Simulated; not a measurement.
# Ru2AlNb, PBE: a self-consistent calculation at fixed positions

Program: an electronic-structure code (development build), plane waves with its own PAW datasets. The cell is disordered. It was generated, and needn't be a real material.

## Input

Lengths are in Å, energies in eV and positions fractional. Keys for the starting density, mixing and convergence are left out.

```yaml
crystal:
  lattice:
    - [3.922535, 0.574845, -0.291917]
    - [-0.146871, 4.033049, -0.509107]
    - [-0.109935, 0.041296, 3.979596]
  atoms:
    - { symbol: Ru, position: [0.380327, 0.976676, 0.875832] }
    - { symbol: Ru, position: [0.390739, 0.384179, 0.41546] }
    - { symbol: Al, position: [0.866341, 0.573574, 0.781066] }
    - { symbol: Nb, position: [0.934059, 0.942716, 0.330681] }
kpoints:
  mp_grid: { grid: [5, 5, 5], shift: [0.0, 0.0, 0.5] }
magnetization:
  spin_polarized: false
scf:
  occupations: { method: fermi_dirac }
  lower_state_search: "off"
hamiltonian:
  pseudopotentials: { kind: paw }
  xc: pbe
basis:
  ecutwfc: 420
```

## Result

- Free energy: -16846.3572 eV per cell, -4211.5893 eV per atom (its zero depends on the PAW datasets)
- Energy extrapolated to zero smearing: -16846.2993 eV per cell
- Valence electrons: 48
- k-points at the start of the run: 63
- Spin: not polarised

Electrons near each atom are the smooth valence density's integral over a sphere (radii in Å: Ru 1.40, Al 1.40, Nb 1.40). The spheres may overlap, only waves up to 11 Å⁻¹ are summed, and the values aren't ionic charges.

| Atom | Electrons |
|---|---|
| Ru 1 | 15.36 |
| Ru 2 | 15.36 |
| Al 3 | 2.70 |
| Nb 4 | 11.58 |

Long-wave Fourier components of the smooth valence density, as the integral over the cell of the density times exp(-iG·r), in electrons:

| h k l | d, Å | Re | Im |
|---|---|---|---|
| 0 1 0 | 4.018 | 10.0 | -2.50 |
| 0 0 1 | 3.941 | -5.80 | -4.09 |
| 1 0 0 | 3.933 | -9.01 | -11.2 |
| 1 1 0 | 2.974 | -0.15 | 6.47 |
| 0 1 -1 | 2.971 | 12.2 | 1.12 |
| 1 0 -1 | 2.913 | -4.91 | 5.48 |
| 0 1 1 | 2.678 | 6.77 | 9.09 |
| 1 -1 0 | 2.671 | 7.38 | -5.24 |
| 1 0 1 | 2.670 | 1.89 | -6.18 |
| 1 1 -1 | 2.555 | -18.6 | -5.52 |
| 1 1 1 | 2.226 | 4.36 | -17.3 |
| 1 -1 1 | 2.221 | -9.14 | -13.7 |
| 1 -1 -1 | 2.201 | -14.4 | 8.46 |
| 0 2 0 | 2.009 | 8.90 | 10.0 |

This state isn't known to be the ground state.
